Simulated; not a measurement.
# Ca2In3SnP4, r2SCAN: a self-consistent calculation at fixed positions

Program: an electronic-structure code (development build), plane waves with its own PAW datasets. The cell is a crystal's, with a point defect. It was generated, and needn't be a real material.

## Input

Lengths are in Å, energies in eV and positions fractional. Keys for the starting density, mixing and convergence are left out.

```yaml
crystal:
  lattice:
    - [1.994054, 3.396092, -0.005477]
    - [-2.089968, 3.451467, 0.026623]
    - [-0.138937, 0.052842, 17.692276]
  atoms:
    - { symbol: Ca, position: [0.012721, 0.987215, 0.502543] }
    - { symbol: Ca, position: [0.003851, 0.996708, 0.001354] }
    - { symbol: In, position: [0.659544, 0.658364, 0.327632] }
    - { symbol: In, position: [0.33366, 0.328819, 0.829239] }
    - { symbol: Sn, position: [0.664458, 0.66288, 0.170658] }
    - { symbol: In, position: [0.329205, 0.316451, 0.669611] }
    - { symbol: P, position: [0.340976, 0.333067, 0.397497] }
    - { symbol: P, position: [0.671261, 0.652016, 0.896645] }
    - { symbol: P, position: [0.340484, 0.345381, 0.099946] }
    - { symbol: P, position: [0.683903, 0.655609, 0.601653] }
kpoints:
  mp_grid: { grid: [5, 5, 1], shift: [0.0, 0.0, 0.0] }
magnetization:
  spin_polarized: false
scf:
  occupations: { method: fermi_dirac }
  lower_state_search: "off"
hamiltonian:
  pseudopotentials: { kind: paw }
  xc: r2scan
total_charge: -1
basis:
  ecutwfc: 500
```

## Result

- Free energy: -29551.1463 eV per cell, -2955.1146 eV per atom (its zero depends on the PAW datasets)
- Energy extrapolated to zero smearing: -29551.0664 eV per cell
- Valence electrons: 94
- k-points at the start of the run: 13
- Spin: not polarised

Electrons near each atom are the smooth valence density's integral over a sphere (radii in Å: Ca 1.40, In 1.40, Sn 1.40, P 1.39). The spheres may overlap, only waves up to 11 Å⁻¹ are summed, and the values aren't ionic charges.

| Atom | Electrons |
|---|---|
| Ca 1 | 8.49 |
| Ca 2 | 8.50 |
| In 3 | 11.57 |
| In 4 | 11.54 |
| Sn 5 | 12.34 |
| In 6 | 11.55 |
| P 7 | 4.61 |
| P 8 | 4.63 |
| P 9 | 4.65 |
| P 10 | 4.65 |

Long-wave Fourier components of the smooth valence density, as its integral over the cell times exp(-iG·r), in electrons:

| h k l | d, Å | Re | Im |
|---|---|---|---|
| 0 0 1 | 17.690 | 0.52 | -0.84 |
| 0 0 2 | 8.845 | -3.34 | -1.37 |
| 0 0 3 | 5.897 | -0.77 | 0.67 |
| 0 0 4 | 4.423 | -12.4 | -0.63 |
| 0 1 0 | 3.550 | -10.0 | 0.25 |
| 0 0 5 | 3.538 | 0.27 | 0.13 |
| 0 1 1 | 3.491 | 21.2 | 1.85 |
| 0 1 -1 | 3.469 | -22.2 | -1.33 |
| 1 0 0 | 3.465 | -9.90 | -0.13 |
| 1 1 0 | 3.423 | -9.29 | -1.70 |
| 1 0 -1 | 3.407 | -21.2 | -0.36 |
| 1 0 1 | 3.393 | 20.7 | 1.88 |
| 1 1 1 | 3.364 | -20.4 | -1.78 |
| 1 1 -1 | 3.357 | 21.0 | 1.60 |

This state isn't known to be the ground state.
